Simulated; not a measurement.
# Rb2Er2F12, a composed functional: a self-consistent calculation at fixed positions

Program: an electronic-structure code (development build), plane waves with its own PAW datasets. The cell is a known structure type with other elements put in, at an estimated volume. It was generated, and needn't be a real material.

## Input

Lengths are in Å, energies in eV and positions fractional. Keys for the starting density, mixing and convergence are left out.

```yaml
crystal:
  lattice:
    - [4.07013506, 6.08120715, 0.0]
    - [4.07013506, -6.08120715, 0.0]
    - [0.0, 0.0, -5.92777373]
  atoms:
    - { symbol: Rb, position: [0.25, 0.75, 0.5468] }
    - { symbol: Rb, position: [0.75, 0.25, 0.4532] }
    - { symbol: Er, position: [0.5, 0.0, 0.0] }
    - { symbol: Er, position: [0.0, 0.5, 0.0] }
    - { symbol: F, position: [0.4294, 0.5706, 0.8541] }
    - { symbol: F, position: [0.0706, 0.9294, 0.8541] }
    - { symbol: F, position: [0.5706, 0.4294, 0.1459] }
    - { symbol: F, position: [0.9294, 0.0706, 0.1459] }
    - { symbol: F, position: [0.6855, 0.9263, 0.7524] }
    - { symbol: F, position: [0.8145, 0.5737, 0.7524] }
    - { symbol: F, position: [0.9263, 0.6855, 0.2476] }
    - { symbol: F, position: [0.5737, 0.8145, 0.2476] }
    - { symbol: F, position: [0.3145, 0.0737, 0.2476] }
    - { symbol: F, position: [0.1855, 0.4263, 0.2476] }
    - { symbol: F, position: [0.0737, 0.3145, 0.7524] }
    - { symbol: F, position: [0.4263, 0.1855, 0.7524] }
kpoints:
  mp_grid: { grid: [3, 3, 3], shift: [0.5, 0.5, 0.0] }
magnetization:
  spin_polarized: false
scf:
  occupations: { method: fermi_dirac }
  lower_state_search: standard
hamiltonian:
  pseudopotentials: { kind: paw }
  xc: { exchange: r2scan, correlation: pbesol }
basis:
  ecutwfc: 500
```

## Result

- Free energy: -40517.3996 eV per cell, -2532.3375 eV per atom (its zero depends on the PAW datasets)
- Energy extrapolated to zero smearing: -40516.8943 eV per cell
- Valence electrons: 146
- k-points at the start of the run: 8
- Spin: not polarised

Electrons near each atom are the smooth valence density's integral over a sphere (radii in Å: Rb 1.40, Er 1.40, F 0.96). The spheres may overlap, only waves up to 11 Å⁻¹ are summed, and the values aren't ionic charges.

| Atom | Electrons |
|---|---|
| Rb 1 | 7.48 |
| Rb 2 | 7.48 |
| Er 3 | 19.78 |
| Er 4 | 19.78 |
| F 5 | 6.45 |
| F 6 | 6.45 |
| F 7 | 6.45 |
| F 8 | 6.45 |
| F 9 | 6.62 |
| F 10 | 6.62 |
| F 11 | 6.62 |
| F 12 | 6.62 |
| F 13 | 6.62 |
| F 14 | 6.62 |
| F 15 | 6.62 |
| F 16 | 6.62 |

Long-wave Fourier components of the smooth valence density, as its integral over the cell times exp(-iG·r), in electrons:

| h k l | d, Å | Re | Im |
|---|---|---|---|
| 1 -1 0 | 6.081 | -31.7 | 0.00 |
| 0 0 1 | 5.928 | 41.2 | 0.00 |
| 1 -1 1 | 4.245 | -13.1 | 0.00 |
| 1 -1 -1 | 4.245 | -13.1 | 0.00 |
| 1 1 0 | 4.070 | -35.9 | 0.00 |
| 0 2 0 | 3.382 | 34.0 | 0.00 |
| 2 0 0 | 3.382 | 34.0 | 0.00 |
| 1 1 1 | 3.355 | -26.6 | 0.00 |
| 1 1 -1 | 3.355 | -26.6 | 0.00 |
| 1 -2 1 | 3.095 | 2.78 | 0.00 |
| 1 -2 -1 | 3.095 | -2.78 | 0.00 |
| 2 -1 1 | 3.095 | 2.78 | 0.00 |
| 2 -1 -1 | 3.095 | -2.78 | 0.00 |
| 2 -2 0 | 3.041 | -11.2 | 0.00 |

This state isn't known to be the ground state.
